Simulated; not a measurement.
# Bi2O2Cl2, PBEsol: a self-consistent calculation at fixed positions

Program: an electronic-structure code (development build), plane waves with its own PAW datasets. The cell is a known structure type with other elements put in, at an estimated volume. It was generated, and needn't be a real material.

## Input

Lengths are in Å, energies in eV and positions fractional. Keys for the starting density, mixing and convergence are left out.

```yaml
crystal:
  lattice:
    - [3.801113, 0.0, 0.0]
    - [0.0, 3.801113, 0.0]
    - [0.0, 0.0, 7.864037]
  atoms:
    - { symbol: Bi, position: [0.0, 0.5, 0.153] }
    - { symbol: Bi, position: [0.5, 0.0, 0.847] }
    - { symbol: O, position: [0.0, 0.0, 0.0] }
    - { symbol: O, position: [0.5, 0.5, 0.0] }
    - { symbol: Cl, position: [0.0, 0.5, 0.65] }
    - { symbol: Cl, position: [0.5, 0.0, 0.35] }
kpoints:
  mp_grid: { grid: [5, 5, 3], shift: [0.5, 0.5, 0.0] }
magnetization:
  spin_polarized: false
scf:
  occupations: { method: methfessel_paxton, width: 0.2413 }
  lower_state_search: "off"
hamiltonian:
  pseudopotentials: { kind: paw }
  xc: pbesol
basis:
  ecutwfc: 420
```

## Result

- Free energy: -27729.7572 eV per cell, -4621.6262 eV per atom (its zero depends on the PAW datasets)
- Energy extrapolated to zero smearing: -27729.7572 eV per cell
- Valence electrons: 56
- k-points at the start of the run: 12
- Spin: not polarised

Electrons near each atom are the smooth valence density's integral over a sphere (radii in Å: Bi 1.40, O 0.95, Cl 1.28). The spheres may overlap, only waves up to 11 Å⁻¹ are summed, and the values aren't ionic charges.

| Atom | Electrons |
|---|---|
| Bi 1 | 12.72 |
| Bi 2 | 12.72 |
| O 3 | 5.71 |
| O 4 | 5.71 |
| Cl 5 | 6.16 |
| Cl 6 | 6.16 |

Long-wave Fourier components of the smooth valence density, as its integral over the cell times exp(-iG·r), in electrons:

| h k l | d, Å | Re | Im |
|---|---|---|---|
| 0 0 1 | 7.864 | 19.2 | 0.00 |
| 0 0 2 | 3.932 | 0.39 | 0.00 |
| 0 1 1 | 3.422 | 0.00 | 7.80 |
| 0 1 -1 | 3.422 | 0.00 | -7.80 |
| 1 0 1 | 3.422 | 0.00 | -7.80 |
| 1 0 -1 | 3.422 | 0.00 | 7.80 |
| 0 1 2 | 2.733 | 0.00 | 19.0 |
| 0 1 -2 | 2.733 | 0.00 | -19.0 |
| 1 0 2 | 2.733 | 0.00 | -19.0 |
| 1 0 -2 | 2.733 | 0.00 | 19.0 |
| 1 1 0 | 2.688 | -11.4 | 0.00 |
| 1 -1 0 | 2.688 | -11.4 | 0.00 |
| 0 0 3 | 2.621 | 0.37 | 0.00 |
| 1 1 1 | 2.543 | 3.61 | 0.00 |

This state isn't known to be the ground state.
